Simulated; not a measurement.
# GdBi2O4I, PBE: a self-consistent calculation at fixed positions

Program: an electronic-structure code (development build), plane waves with its own PAW datasets. The cell is strained, with displaced atoms. It was generated, and needn't be a real material.

## Input

Lengths are in Å, energies in eV and positions fractional. Keys for the starting density, mixing and convergence are left out.

```yaml
crystal:
  lattice:
    - [3.923992, 0.063584, -0.032087]
    - [0.063584, 3.970185, -0.019098]
    - [-0.078288, -0.046595, 9.429111]
  atoms:
    - { symbol: Gd, position: [0.003066, 0.996005, 0.999461] }
    - { symbol: Bi, position: [0.503033, 0.486964, 0.739822] }
    - { symbol: Bi, position: [0.491145, 0.495356, 0.260064] }
    - { symbol: O, position: [0.499446, 0.004702, 0.857039] }
    - { symbol: O, position: [0.003229, 0.491303, 0.85914] }
    - { symbol: O, position: [0.502203, 0.000735, 0.143054] }
    - { symbol: O, position: [0.991941, 0.503132, 0.145311] }
    - { symbol: I, position: [0.998119, 0.997587, 0.508625] }
kpoints:
  mp_grid: { grid: [5, 5, 2], shift: [0.0, 0.5, 0.0] }
magnetization:
  spin_polarized: false
scf:
  occupations: { method: fermi_dirac }
  lower_state_search: "off"
hamiltonian:
  pseudopotentials: { kind: paw }
  xc: pbe
basis:
  ecutwfc: 420
```

## Result

- Free energy: -43905.3123 eV per cell, -5488.1640 eV per atom (its zero depends on the PAW datasets)
- Energy extrapolated to zero smearing: -43904.9630 eV per cell
- Valence electrons: 89
- k-points at the start of the run: 26
- Spin: not polarised

Electrons near each atom are the smooth valence density's integral over a sphere (radii in Å: Gd 1.40, Bi 1.40, O 0.95, I 1.40). The spheres may overlap, only waves up to 11 Å⁻¹ are summed, and the values aren't ionic charges.

| Atom | Electrons |
|---|---|
| Gd 1 | 15.89 |
| Bi 2 | 12.70 |
| Bi 3 | 12.70 |
| O 4 | 5.67 |
| O 5 | 5.67 |
| O 6 | 5.67 |
| O 7 | 5.67 |
| I 8 | 15.13 |

Long-wave Fourier components of the smooth valence density, as its integral over the cell times exp(-iG·r), in electrons:

| h k l | d, Å | Re | Im |
|---|---|---|---|
| 0 0 1 | 9.428 | 13.6 | 0.82 |
| 0 0 2 | 4.714 | 0.60 | -1.31 |
| 0 1 0 | 3.969 | 5.45 | -0.94 |
| 1 0 0 | 3.922 | 5.40 | -0.25 |
| 0 1 -1 | 3.670 | 0.88 | -0.82 |
| 0 1 1 | 3.646 | 2.61 | 0.76 |
| 1 0 -1 | 3.642 | 2.07 | -0.80 |
| 1 0 1 | 3.600 | 1.39 | 0.35 |
| 0 0 3 | 3.143 | -13.1 | 2.19 |
| 0 1 -2 | 3.050 | 36.3 | 2.43 |
| 1 0 -2 | 3.039 | 36.1 | 1.12 |
| 0 1 2 | 3.022 | 36.8 | 0.25 |
| 1 0 2 | 2.991 | 36.5 | -0.81 |
| 1 1 0 | 2.836 | 16.8 | 1.31 |

This state isn't known to be the ground state.
